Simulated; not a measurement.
# Br4S4Sb4, a composed functional: a self-consistent calculation at fixed positions

Program: an electronic-structure code (development build), plane waves with its own PAW datasets. The cell is a slab in vacuum. It was generated, and needn't be a real material.

## Input

Lengths are in Å, energies in eV and positions fractional. Keys for the starting density, mixing and convergence are left out.

```yaml
crystal:
  lattice:
    - [9.121923, 0.0, 0.0]
    - [0.033531, 9.756532, 0.0]
    - [0.0, 0.0, 20.1781279]
  atoms:
    - { symbol: Br, position: [0.467163, 0.173977, 0.4515594] }
    - { symbol: Br, position: [0.307414, 0.839493, 0.54706524] }
    - { symbol: Br, position: [0.850056, 0.341074, 0.53811616] }
    - { symbol: Br, position: [0.923894, 0.702632, 0.46306957] }
    - { symbol: S, position: [0.752339, 0.930451, 0.50833383] }
    - { symbol: S, position: [0.089361, 0.051495, 0.47954812] }
    - { symbol: S, position: [0.332309, 0.544275, 0.4212482] }
    - { symbol: S, position: [0.488594, 0.51168, 0.5787518] }
    - { symbol: Sb, position: [0.971144, 0.860157, 0.56774837] }
    - { symbol: Sb, position: [0.847834, 0.139812, 0.42932181] }
    - { symbol: Sb, position: [0.602007, 0.640385, 0.47419258] }
    - { symbol: Sb, position: [0.249242, 0.396138, 0.5257616] }
kpoints:
  mp_grid: { grid: [2, 2, 1], shift: [0.0, 0.0, 0.0] }
magnetization:
  spin_polarized: false
scf:
  occupations: { method: fermi_dirac, width: 0.1435 }
  lower_state_search: "off"
hamiltonian:
  pseudopotentials: { kind: paw }
  xc: { exchange: r2scan, correlation: pbe }
efield:
  axis: 3
  dipole_correction: true
  amplitude: -0.283
basis:
  ecutwfc: 500
```

## Result

- Free energy: -40785.3482 eV per cell, -3398.7790 eV per atom (its zero depends on the PAW datasets)
- Energy extrapolated to zero smearing: -40785.2469 eV per cell
- Valence electrons: 112
- k-points at the start of the run: 4
- Spin: not polarised

Electrons near each atom are the smooth valence density's integral over a sphere (radii in Å: Br 1.40, S 1.32, Sb 1.40). The spheres may overlap, only waves up to 11 Å⁻¹ are summed, and the values aren't ionic charges.

| Atom | Electrons |
|---|---|
| Br 1 | 5.95 |
| Br 2 | 6.00 |
| Br 3 | 6.00 |
| Br 4 | 6.09 |
| S 5 | 5.27 |
| S 6 | 5.11 |
| S 7 | 5.05 |
| S 8 | 5.10 |
| Sb 9 | 12.82 |
| Sb 10 | 12.69 |
| Sb 11 | 12.64 |
| Sb 12 | 12.65 |

Long-wave Fourier components of the smooth valence density, as its integral over the cell times exp(-iG·r), in electrons:

| h k l | d, Å | Re | Im |
|---|---|---|---|
| 0 0 1 | 20.178 | -105 | -0.54 |
| 0 0 2 | 10.089 | 84.3 | 0.95 |
| 0 1 0 | 9.757 | -1.59 | 5.22 |
| 1 0 0 | 9.122 | 7.53 | 6.07 |
| 0 1 1 | 8.784 | -4.47 | -6.22 |
| 0 1 -1 | 8.784 | 8.06 | -3.72 |
| 1 0 1 | 8.312 | -1.64 | -2.80 |
| 1 0 -1 | 8.312 | -11.9 | -8.34 |
| 0 1 2 | 7.013 | 7.98 | 6.55 |
| 0 1 -2 | 7.013 | -12.9 | 2.07 |
| 1 0 2 | 6.766 | -4.94 | -1.07 |
| 1 0 -2 | 6.766 | 14.3 | 9.38 |
| 0 0 3 | 6.726 | -57.1 | -1.13 |
| 1 1 0 | 6.675 | 20.0 | 12.5 |

This state isn't known to be the ground state.
